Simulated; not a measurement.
# Cu2S8K4Nb2, PBEsol: a self-consistent calculation at fixed positions

Program: an electronic-structure code (development build), plane waves with its own PAW datasets. The cell is a crystal's, with a point defect. It was generated, and needn't be a real material. It carries a charge of -1 e.

## Input

Lengths are in Å, energies in eV and positions fractional. Keys for the starting density, mixing and convergence are left out.

```yaml
crystal:
  lattice:
    - [-5.61615, 0.029545, -0.012157]
    - [2.833244, 0.205352, 11.610459]
    - [2.77334, 6.428743, 0.131075]
  atoms:
    - { symbol: Cu, position: [0.627792, 0.246892, 0.266451] }
    - { symbol: S, position: [0.377405, 0.750277, 0.759995] }
    - { symbol: S, position: [0.309967, 0.35995, 0.054381] }
    - { symbol: S, position: [0.042865, 0.363085, 0.444405] }
    - { symbol: S, position: [0.399798, 0.140634, 0.446559] }
    - { symbol: S, position: [0.720527, 0.143117, 0.041569] }
    - { symbol: S, position: [0.690421, 0.640508, 0.95798] }
    - { symbol: S, position: [0.970556, 0.635468, 0.550699] }
    - { symbol: Cu, position: [0.597627, 0.867248, 0.55508] }
    - { symbol: S, position: [0.269407, 0.863813, 0.969021] }
    - { symbol: K, position: [0.312475, 0.60679, 0.246932] }
    - { symbol: K, position: [0.92761, 0.888248, 0.249058] }
    - { symbol: K, position: [0.705405, 0.391277, 0.772715] }
    - { symbol: K, position: [0.052798, 0.103359, 0.742245] }
    - { symbol: Nb, position: [0.120951, 0.25237, 0.247554] }
    - { symbol: Nb, position: [0.862845, 0.74797, 0.738869] }
kpoints:
  mp_grid: { grid: [4, 2, 3], shift: [0.5, 0.5, 0.5] }
magnetization:
  spin_polarized: false
scf:
  occupations: { method: fermi_dirac }
  lower_state_search: "off"
hamiltonian:
  pseudopotentials: { kind: paw }
  xc: pbesol
total_charge: -1
basis:
  ecutwfc: 420
```

## Result

- Free energy: -35314.7923 eV per cell, -2207.1745 eV per atom (its zero depends on the PAW datasets)
- Energy extrapolated to zero smearing: -35314.6991 eV per cell
- Valence electrons: 149
- k-points at the start of the run: 12
- Spin: not polarised

Electrons near each atom are the smooth valence density's integral over a sphere (radii in Å: Cu 1.40, S 1.32, K 1.40, Nb 1.40). The spheres may overlap, only waves up to 11 Å⁻¹ are summed, and the values aren't ionic charges.

| Atom | Electrons |
|---|---|
| Cu 1 | 18.81 |
| S 2 | 5.36 |
| S 3 | 5.53 |
| S 4 | 5.44 |
| S 5 | 5.50 |
| S 6 | 5.38 |
| S 7 | 5.46 |
| S 8 | 5.39 |
| Cu 9 | 18.67 |
| S 10 | 5.31 |
| K 11 | 7.84 |
| K 12 | 7.83 |
| K 13 | 7.83 |
| K 14 | 7.83 |
| Nb 15 | 11.97 |
| Nb 16 | 11.72 |

Long-wave Fourier components of the smooth valence density, as the integral over the cell of the density times exp(-iG·r), in electrons:

| h k l | d, Å | Re | Im |
|---|---|---|---|
| 0 1 0 | 11.598 | 8.77 | -3.31 |
| 0 0 1 | 6.440 | -12.8 | -9.31 |
| 0 2 0 | 5.799 | -44.8 | 12.4 |
| 0 1 1 | 5.724 | -45.8 | -4.62 |
| 0 1 -1 | 5.540 | 27.6 | -11.0 |
| 1 0 0 | 5.056 | -6.51 | 17.8 |
| 1 -1 0 | 5.033 | 1.65 | 5.30 |
| 1 -1 -1 | 5.027 | 1.14 | -19.8 |
| 1 0 -1 | 4.986 | 16.1 | -13.2 |
| 0 2 1 | 4.394 | -1.25 | 2.55 |
| 1 1 0 | 4.319 | -7.33 | 5.92 |
| 1 -2 -1 | 4.312 | 1.97 | -4.16 |
| 1 -2 0 | 4.275 | 15.5 | -1.60 |
| 1 1 -1 | 4.235 | 3.17 | 12.9 |

This state isn't known to be the ground state.
